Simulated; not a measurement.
# O7As2Mg2, r2SCAN: a self-consistent calculation at fixed positions

Program: an electronic-structure code (development build), plane waves with its own PAW datasets. The cell is strained, with displaced atoms. It was generated, and needn't be a real material.

## Input

Lengths are in Å, energies in eV and positions fractional. Keys for the starting density, mixing and convergence are left out.

```yaml
crystal:
  lattice:
    - [3.229328, 4.375711, -0.039563]
    - [3.343179, -4.463826, -0.096885]
    - [1.235903, -0.046429, -4.69046]
  atoms:
    - { symbol: O, position: [0.374206, 0.076243, 0.30693] }
    - { symbol: O, position: [0.906524, 0.608256, 0.730183] }
    - { symbol: O, position: [0.610433, 0.941618, 0.709556] }
    - { symbol: O, position: [0.037677, 0.405166, 0.293899] }
    - { symbol: As, position: [0.203161, 0.218528, 0.136044] }
    - { symbol: As, position: [0.770991, 0.778053, 0.876652] }
    - { symbol: O, position: [0.411424, 0.418864, 0.770725] }
    - { symbol: O, position: [0.59295, 0.54885, 0.286846] }
    - { symbol: O, position: [0.017508, 0.032445, 0.997004] }
    - { symbol: Mg, position: [0.278445, 0.650251, 0.526203] }
    - { symbol: Mg, position: [0.637572, 0.319575, 0.508188] }
kpoints:
  mp_grid: { grid: [4, 4, 4], shift: [0.5, 0.5, 0.5] }
magnetization:
  spin_polarized: false
scf:
  occupations: { method: fermi_dirac, width: 0.0188 }
  lower_state_search: "off"
hamiltonian:
  pseudopotentials: { kind: paw }
  xc: r2scan
basis:
  ecutwfc: 500
```

## Result

- Free energy: -17561.6340 eV per cell, -1596.5122 eV per atom (its zero depends on the PAW datasets)
- Energy extrapolated to zero smearing: -17561.6340 eV per cell
- Valence electrons: 92
- k-points at the start of the run: 32
- Spin: not polarised

Electrons near each atom are the smooth valence density's integral over a sphere (radii in Å: O 0.95, As 1.40, Mg 1.40). The spheres may overlap, only waves up to 11 Å⁻¹ are summed, and the values aren't ionic charges.

| Atom | Electrons |
|---|---|
| O 1 | 5.89 |
| O 2 | 5.97 |
| O 3 | 5.84 |
| O 4 | 5.75 |
| As 5 | 16.90 |
| As 6 | 16.20 |
| O 7 | 5.79 |
| O 8 | 5.76 |
| O 9 | 6.04 |
| Mg 10 | 9.31 |
| Mg 11 | 10.66 |

Long-wave Fourier components of the smooth valence density, as the integral over the cell of the density times exp(-iG·r), in electrons:

| h k l | d, Å | Re | Im |
|---|---|---|---|
| 0 1 0 | 5.195 | -7.64 | -3.20 |
| 1 0 0 | 5.088 | -3.87 | -0.55 |
| 0 0 1 | 4.663 | -0.43 | 1.54 |
| 1 -1 0 | 4.418 | 21.0 | -2.21 |
| 0 1 1 | 3.959 | -7.57 | 0.26 |
| 1 0 1 | 3.876 | -4.42 | -1.59 |
| 1 -1 -1 | 3.227 | 30.1 | 3.73 |
| 1 -1 1 | 3.188 | 25.9 | 2.88 |
| 1 1 0 | 3.160 | -13.3 | 1.21 |
| 0 1 -1 | 3.127 | 34.0 | 0.74 |
| 1 0 -1 | 3.121 | 31.9 | 3.93 |
| 1 1 1 | 3.031 | -35.5 | -5.10 |
| 1 -2 0 | 2.693 | 11.5 | 3.92 |
| 2 -1 0 | 2.648 | 10.7 | 6.16 |

This state isn't known to be the ground state.
